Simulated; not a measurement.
# Pd4Ga4, a composed functional: a self-consistent calculation at fixed positions

Program: an electronic-structure code (development build), plane waves with its own PAW datasets. The cell is strained, with displaced atoms. It was generated, and needn't be a real material.

## Input

Lengths are in Å, energies in eV and positions fractional. Keys for the starting density, mixing and convergence are left out.

```yaml
crystal:
  lattice:
    - [4.719393, -0.173178, 0.043379]
    - [-0.173178, 4.987147, 0.06548]
    - [0.043379, 0.06548, 4.85368]
  atoms:
    - { symbol: Pd, position: [0.364088, 0.370015, 0.442596] }
    - { symbol: Pd, position: [0.021234, 0.604136, 0.87565] }
    - { symbol: Pd, position: [0.944756, 0.127101, 0.628441] }
    - { symbol: Pd, position: [0.707377, 0.89595, 0.138224] }
    - { symbol: Ga, position: [0.103456, 0.090142, 0.107269] }
    - { symbol: Ga, position: [0.457994, 0.873697, 0.609263] }
    - { symbol: Ga, position: [0.558315, 0.308162, 0.880864] }
    - { symbol: Ga, position: [0.937629, 0.58204, 0.435606] }
kpoints:
  mp_grid: { grid: [3, 2, 3], shift: [0, 0, 0] }
magnetization:
  spin_polarized: false
scf:
  occupations: { method: methfessel_paxton, width: 0.0784 }
hamiltonian:
  pseudopotentials: { kind: paw }
  xc:
    exchange: pbe
    correlation: pbe
    exx: [{ coeff: 0.297, omega: 0.571 }, { coeff: 0.074 }]
basis:
  ecutwfc: 420
```

## Result

The hybrid ran on the mesh above. Its free energy and density were then corrected to a 4×4×4 mesh, by adding the change that a PBE run showed between the two meshes.

- Free energy: -43038.2497 eV per cell, -5379.7812 eV per atom (its zero depends on the PAW datasets)
- Valence electrons: 124
- k-points at the start of the run: 10
- Spin: not polarised

Electrons near each atom are the smooth valence density's integral over a sphere (radii in Å: Pd 1.40, Ga 1.40). The spheres may overlap, only waves up to 11 Å⁻¹ are summed, and the values aren't ionic charges.

| Atom | Electrons |
|---|---|
| Pd 1 | 17.76 |
| Pd 2 | 17.75 |
| Pd 3 | 17.85 |
| Pd 4 | 17.89 |
| Ga 5 | 12.89 |
| Ga 6 | 12.17 |
| Ga 7 | 12.41 |
| Ga 8 | 12.70 |

Long-wave Fourier components of the smooth valence density, as the integral over the cell of the density times exp(-iG·r), in electrons:

| h k l | d, Å | Re | Im |
|---|---|---|---|
| 0 1 0 | 4.976 | 3.73 | -6.43 |
| 0 0 1 | 4.852 | -6.08 | 7.98 |
| 1 0 0 | 4.710 | 13.2 | 4.89 |
| 1 -1 0 | 3.550 | 7.33 | 4.63 |
| 0 1 1 | 3.523 | 12.2 | 0.12 |
| 0 1 -1 | 3.427 | 3.55 | 10.6 |
| 1 0 1 | 3.413 | 5.92 | 12.1 |
| 1 0 -1 | 3.347 | 3.61 | 6.48 |
| 1 1 0 | 3.304 | -13.3 | 14.6 |
| 1 -1 -1 | 2.872 | -4.81 | 10.1 |
| 1 -1 1 | 2.858 | 4.59 | -27.8 |
| 1 1 1 | 2.773 | 3.61 | 17.5 |
| 1 1 -1 | 2.691 | -1.40 | -5.13 |
| 0 2 0 | 2.488 | 5.67 | -0.91 |

This state isn't known to be the ground state.
